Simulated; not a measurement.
# ReZnSr2O6, r2SCAN +U with spin-orbit coupling: a self-consistent calculation at fixed positions

Program: an electronic-structure code (development build), plane waves with its own PAW datasets. The cell is a known structure type with other elements put in, at an estimated volume. It was generated, and needn't be a real material.

## Input

Lengths are in Å, energies in eV and positions fractional. Keys for the starting density, mixing and convergence are left out.

```yaml
crystal:
  lattice:
    - [0.0, 4.01049044, 4.01049044]
    - [4.01049044, 0.0, 4.01049044]
    - [4.01049044, 4.01049044, 0.0]
  atoms:
    - { symbol: Re, position: [0.0, 0.0, 0.0] }
    - { symbol: Zn, position: [0.5, 0.5, 0.5] }
    - { symbol: Sr, position: [0.25, 0.25, 0.25] }
    - { symbol: Sr, position: [0.75, 0.75, 0.75] }
    - { symbol: O, position: [0.764306827, 0.235693173, 0.235693173] }
    - { symbol: O, position: [0.235693173, 0.764306827, 0.764306827] }
    - { symbol: O, position: [0.235693173, 0.764306827, 0.235693173] }
    - { symbol: O, position: [0.764306827, 0.235693173, 0.764306827] }
    - { symbol: O, position: [0.235693173, 0.235693173, 0.764306827] }
    - { symbol: O, position: [0.764306827, 0.764306827, 0.235693173] }
kpoints:
  mp_grid: { grid: [4, 4, 4], shift: [0.0, 0.0, 0.0] }
magnetization:
  noncollinear: true
  spin_orbit: true
scf:
  occupations: { method: fermi_dirac }
hamiltonian:
  pseudopotentials: { kind: paw_fr }
  xc: r2scan
  hubbard:
    projectors: all-electron-ortho-atomic
    sites: [{ species: Re, l: d, u_eff: 3.14 }]
basis:
  ecutwfc: 500
```

## Result

- Free energy: -24697.0035 eV per cell, -2469.7004 eV per atom (its zero depends on the PAW datasets)
- Energy extrapolated to zero smearing: -24696.9383 eV per cell
- Valence electrons: 83
- k-points at the start of the run: 36 (the crystal's symmetry wasn't imposed)
- Spin: spinor wavefunctions, with every site's spin moment under 0.01 μB

Electrons near each atom are the smooth valence density's integral over a sphere (radii in Å: Re 1.40, Zn 1.40, Sr 1.40, O 0.95). The spheres may overlap, only waves up to 11 Å⁻¹ are summed, and the values aren't ionic charges.

| Atom | Electrons |
|---|---|
| Re 1 | 14.93 |
| Zn 2 | 11.41 |
| Sr 3 | 7.95 |
| Sr 4 | 7.95 |
| O 5 | 5.78 |
| O 6 | 5.78 |
| O 7 | 5.78 |
| O 8 | 5.78 |
| O 9 | 5.78 |
| O 10 | 5.78 |

Eigenvalues of the Hubbard occupation matrices (spin and orbital together):

- Re 1 5d: 0.38 0.38 0.41 0.41 0.41 0.41 0.46 0.46 0.68 0.68

Long-wave Fourier components of the smooth valence density, as its integral over the cell times exp(-iG·r), in electrons:

| h k l | d, Å | Re | Im |
|---|---|---|---|
| 0 0 1 | 4.631 | 3.96 | 0.00 |
| 0 1 0 | 4.631 | 3.96 | 0.00 |
| 1 0 0 | 4.631 | 3.96 | 0.00 |
| 1 1 1 | 4.631 | 3.96 | 0.00 |
| 0 1 1 | 4.011 | 18.0 | 0.00 |
| 1 0 1 | 4.011 | 18.0 | 0.00 |
| 1 1 0 | 4.011 | 17.9 | 0.00 |
| 0 1 -1 | 2.836 | 15.8 | 0.00 |
| 1 0 -1 | 2.836 | 15.8 | 0.00 |
| 1 1 2 | 2.836 | 15.8 | 0.00 |
| 1 2 1 | 2.836 | 15.8 | 0.00 |
| 1 -1 0 | 2.836 | 15.8 | 0.00 |
| 2 1 1 | 2.836 | 15.8 | 0.00 |
| 0 1 2 | 2.418 | -1.92 | 0.00 |

A later search on this cell and these settings reached a state 30 meV per atom lower, so the state above isn't the ground state.
